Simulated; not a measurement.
# Ru3Zr3Si3, PBE: a self-consistent calculation at fixed positions

Program: an electronic-structure code (development build), plane waves with its own PAW datasets. The cell is a crystal's, with a point defect. It was generated, and needn't be a real material.

## Input

Lengths are in Å, energies in eV and positions fractional. Keys for the starting density, mixing and convergence are left out.

```yaml
crystal:
  lattice:
    - [3.429095, 6.098447, 0.055971]
    - [-3.48747, 6.13215, 0.132985]
    - [-0.042307, 0.05993, 3.689389]
  atoms:
    - { symbol: Ru, position: [0.2519, 0.749707, 0.991259] }
    - { symbol: Ru, position: [0.751697, 0.997975, 0.00169] }
    - { symbol: Ru, position: [0.995948, 0.247814, 0.005172] }
    - { symbol: Zr, position: [0.575055, 0.414337, 0.495026] }
    - { symbol: Zr, position: [0.412602, 0.005673, 0.505625] }
    - { symbol: Si, position: [0.998974, 0.579771, 0.487607] }
    - { symbol: Zr, position: [0.003085, 0.998253, 0.49075] }
    - { symbol: Si, position: [0.334953, 0.339617, 0.000152] }
    - { symbol: Si, position: [0.665076, 0.659511, 0.995395] }
kpoints:
  mp_grid: { grid: [3, 3, 5], shift: [0.0, 0.0, 0.5] }
magnetization:
  spin_polarized: false
scf:
  occupations: { method: fermi_dirac }
  lower_state_search: "off"
hamiltonian:
  pseudopotentials: { kind: paw }
  xc: pbe
basis:
  ecutwfc: 420
```

## Result

- Free energy: -32097.1622 eV per cell, -3566.3514 eV per atom (its zero depends on the PAW datasets)
- Energy extrapolated to zero smearing: -32097.0929 eV per cell
- Valence electrons: 96
- k-points at the start of the run: 23
- Spin: not polarised

Electrons near each atom are the smooth valence density's integral over a sphere (radii in Å: Ru 1.40, Zr 1.40, Si 1.40). The spheres may overlap, only waves up to 11 Å⁻¹ are summed, and the values aren't ionic charges.

| Atom | Electrons |
|---|---|
| Ru 1 | 15.30 |
| Ru 2 | 15.22 |
| Ru 3 | 15.25 |
| Zr 4 | 10.06 |
| Zr 5 | 10.00 |
| Si 6 | 2.96 |
| Zr 7 | 10.81 |
| Si 8 | 3.51 |
| Si 9 | 3.47 |

Long-wave Fourier components of the smooth valence density, as its integral over the cell times exp(-iG·r), in electrons:

| h k l | d, Å | Re | Im |
|---|---|---|---|
| 1 1 0 | 6.113 | 20.5 | -3.04 |
| 0 1 0 | 6.043 | 19.7 | -3.74 |
| 1 0 0 | 5.996 | 6.62 | -0.47 |
| 0 0 1 | 3.687 | 13.9 | -0.35 |
| 1 2 0 | 3.525 | -11.9 | 13.0 |
| 2 1 0 | 3.497 | -4.66 | -12.6 |
| 1 -1 0 | 3.458 | -4.07 | 11.4 |
| 1 1 1 | 3.202 | 3.30 | 1.90 |
| 0 1 1 | 3.198 | 1.79 | 2.90 |
| 1 0 -1 | 3.146 | 11.3 | 1.64 |
| 1 0 1 | 3.135 | 13.0 | -0.04 |
| 1 1 -1 | 3.114 | 3.34 | 2.16 |
| 0 1 -1 | 3.099 | 3.76 | 2.87 |
| 2 2 0 | 3.056 | 4.54 | 3.87 |

This state isn't known to be the ground state.
